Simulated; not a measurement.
# Li2As2S6, a composed functional: a self-consistent calculation at fixed positions

Program: an electronic-structure code (development build), plane waves with its own PAW datasets. The cell is a known structure type with other elements put in, at an estimated volume. It was generated, and needn't be a real material.

## Input

Lengths are in Å, energies in eV and positions fractional. Keys for the starting density, mixing and convergence are left out.

```yaml
crystal:
  lattice:
    - [5.6863, 3.584503, 0.0]
    - [5.6863, -3.584503, 0.0]
    - [3.883551, 0.0, -5.430151]
  atoms:
    - { symbol: Li, position: [0.2407, 0.7593, 0.0] }
    - { symbol: Li, position: [0.7593, 0.2407, 0.0] }
    - { symbol: As, position: [0.1539, 0.1539, 0.4194] }
    - { symbol: As, position: [0.8461, 0.8461, 0.5806] }
    - { symbol: S, position: [0.7788, 0.2212, 0.5] }
    - { symbol: S, position: [0.2212, 0.7788, 0.5] }
    - { symbol: S, position: [0.1978, 0.1978, 0.6739] }
    - { symbol: S, position: [0.8022, 0.8022, 0.3261] }
    - { symbol: S, position: [0.3192, 0.3192, 0.0615] }
    - { symbol: S, position: [0.6808, 0.6808, 0.9385] }
kpoints:
  mp_grid: { grid: [3, 3, 4], shift: [0.5, 0.5, 0.5] }
magnetization:
  spin_polarized: false
scf:
  occupations: { method: fermi_dirac, width: 0.1022 }
  lower_state_search: "off"
hamiltonian:
  pseudopotentials: { kind: paw }
  xc: { exchange: { rpw86: 0.72, rpbe: 0.28 }, correlation: pbe }
basis:
  ecutwfc: 420
```

## Result

- Free energy: -15656.7187 eV per cell, -1565.6719 eV per atom (its zero depends on the PAW datasets)
- Energy extrapolated to zero smearing: -15656.7186 eV per cell
- Valence electrons: 72
- k-points at the start of the run: 12
- Spin: not polarised

Electrons near each atom are the smooth valence density's integral over a sphere (radii in Å: Li 1.40, As 1.40, S 1.32). The spheres may overlap, only waves up to 11 Å⁻¹ are summed, and the values aren't ionic charges.

| Atom | Electrons |
|---|---|
| Li 1 | 2.50 |
| Li 2 | 2.50 |
| As 3 | 15.05 |
| As 4 | 15.05 |
| S 5 | 5.49 |
| S 6 | 5.49 |
| S 7 | 5.50 |
| S 8 | 5.50 |
| S 9 | 5.54 |
| S 10 | 5.54 |

Long-wave Fourier components of the smooth valence density, as its integral over the cell times exp(-iG·r), in electrons:

| h k l | d, Å | Re | Im |
|---|---|---|---|
| 0 1 0 | 5.667 | 15.8 | 0.00 |
| 1 0 0 | 5.667 | 15.8 | 0.00 |
| 0 0 1 | 5.430 | -22.5 | 0.00 |
| 1 1 1 | 5.397 | -2.54 | 0.00 |
| 1 0 1 | 4.886 | -24.0 | 0.00 |
| 0 1 1 | 4.886 | -24.0 | 0.00 |
| 1 1 0 | 4.625 | -8.20 | 0.00 |
| 1 -1 0 | 3.584 | 25.3 | 0.00 |
| 0 1 -1 | 3.367 | -9.45 | 0.00 |
| 1 0 -1 | 3.367 | -9.45 | 0.00 |
| 2 1 1 | 3.351 | 20.2 | 0.00 |
| 1 2 1 | 3.351 | 20.2 | 0.00 |
| 1 1 2 | 3.338 | 22.9 | 0.00 |
| 1 -1 1 | 2.991 | -13.8 | 0.00 |

This state isn't known to be the ground state.
